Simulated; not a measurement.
# Cu2P2C8, r2SCAN: a self-consistent calculation at fixed positions

Program: an electronic-structure code (development build), plane waves with its own PAW datasets. The cell is a known structure type with other elements put in, at an estimated volume. It was generated, and needn't be a real material.

## Input

Lengths are in Å, energies in eV and positions fractional. Keys for the starting density, mixing and convergence are left out.

```yaml
crystal:
  lattice:
    - [4.38540716, 0.0, 0.0]
    - [0.0, 6.34446249, 0.0]
    - [-0.46446688, 0.0, 4.20707885]
  atoms:
    - { symbol: Cu, position: [0.144, 0.0, 0.175] }
    - { symbol: Cu, position: [0.856, 0.5, 0.825] }
    - { symbol: P, position: [0.31, 0.5, 0.325] }
    - { symbol: P, position: [0.69, 0.0, 0.675] }
    - { symbol: C, position: [0.22, 0.332, 0.125] }
    - { symbol: C, position: [0.78, 0.832, 0.875] }
    - { symbol: C, position: [0.108, 0.668, 0.257] }
    - { symbol: C, position: [0.892, 0.168, 0.743] }
    - { symbol: C, position: [0.607, 0.561, 0.278] }
    - { symbol: C, position: [0.393, 0.061, 0.722] }
    - { symbol: C, position: [0.3, 0.439, 0.64] }
    - { symbol: C, position: [0.7, 0.939, 0.36] }
kpoints:
  mp_grid: { grid: [4, 3, 4], shift: [0.0, 0.0, 0.5] }
magnetization:
  spin_polarized: false
scf:
  occupations: { method: fermi_dirac }
  lower_state_search: "off"
hamiltonian:
  pseudopotentials: { kind: paw }
  xc: r2scan
basis:
  ecutwfc: 500
```

## Result

- Free energy: -16740.2107 eV per cell, -1395.0176 eV per atom (its zero depends on the PAW datasets)
- Energy extrapolated to zero smearing: -16740.1385 eV per cell
- Valence electrons: 80
- k-points at the start of the run: 16
- Spin: not polarised

Electrons near each atom are the smooth valence density's integral over a sphere (radii in Å: Cu 1.40, P 1.39, C 1.06). The spheres may overlap, only waves up to 11 Å⁻¹ are summed, and the values aren't ionic charges.

| Atom | Electrons |
|---|---|
| Cu 1 | 18.68 |
| Cu 2 | 18.68 |
| P 3 | 10.05 |
| P 4 | 10.05 |
| C 5 | 4.15 |
| C 6 | 4.15 |
| C 7 | 4.13 |
| C 8 | 4.13 |
| C 9 | 4.06 |
| C 10 | 4.06 |
| C 11 | 4.11 |
| C 12 | 4.11 |

Long-wave Fourier components of the smooth valence density, as its integral over the cell times exp(-iG·r), in electrons:

| h k l | d, Å | Re | Im |
|---|---|---|---|
| 1 0 0 | 4.359 | 17.2 | 0.00 |
| 0 0 1 | 4.207 | 11.1 | 0.00 |
| 1 1 0 | 3.593 | -4.79 | -13.7 |
| 1 -1 0 | 3.593 | 4.79 | -13.7 |
| 0 1 1 | 3.506 | 4.76 | -17.5 |
| 0 1 -1 | 3.506 | -4.76 | 17.5 |
| 1 0 -1 | 3.208 | 35.6 | 0.00 |
| 0 2 0 | 3.172 | 36.0 | 0.02 |
| 1 0 1 | 2.874 | -12.4 | 0.00 |
| 1 1 -1 | 2.863 | -2.33 | 4.76 |
| 1 -1 -1 | 2.863 | 2.33 | 4.76 |
| 1 1 1 | 2.618 | -0.68 | -27.5 |
| 1 -1 1 | 2.618 | 0.68 | -27.5 |
| 1 2 0 | 2.565 | 10.7 | -0.68 |

This state isn't known to be the ground state.
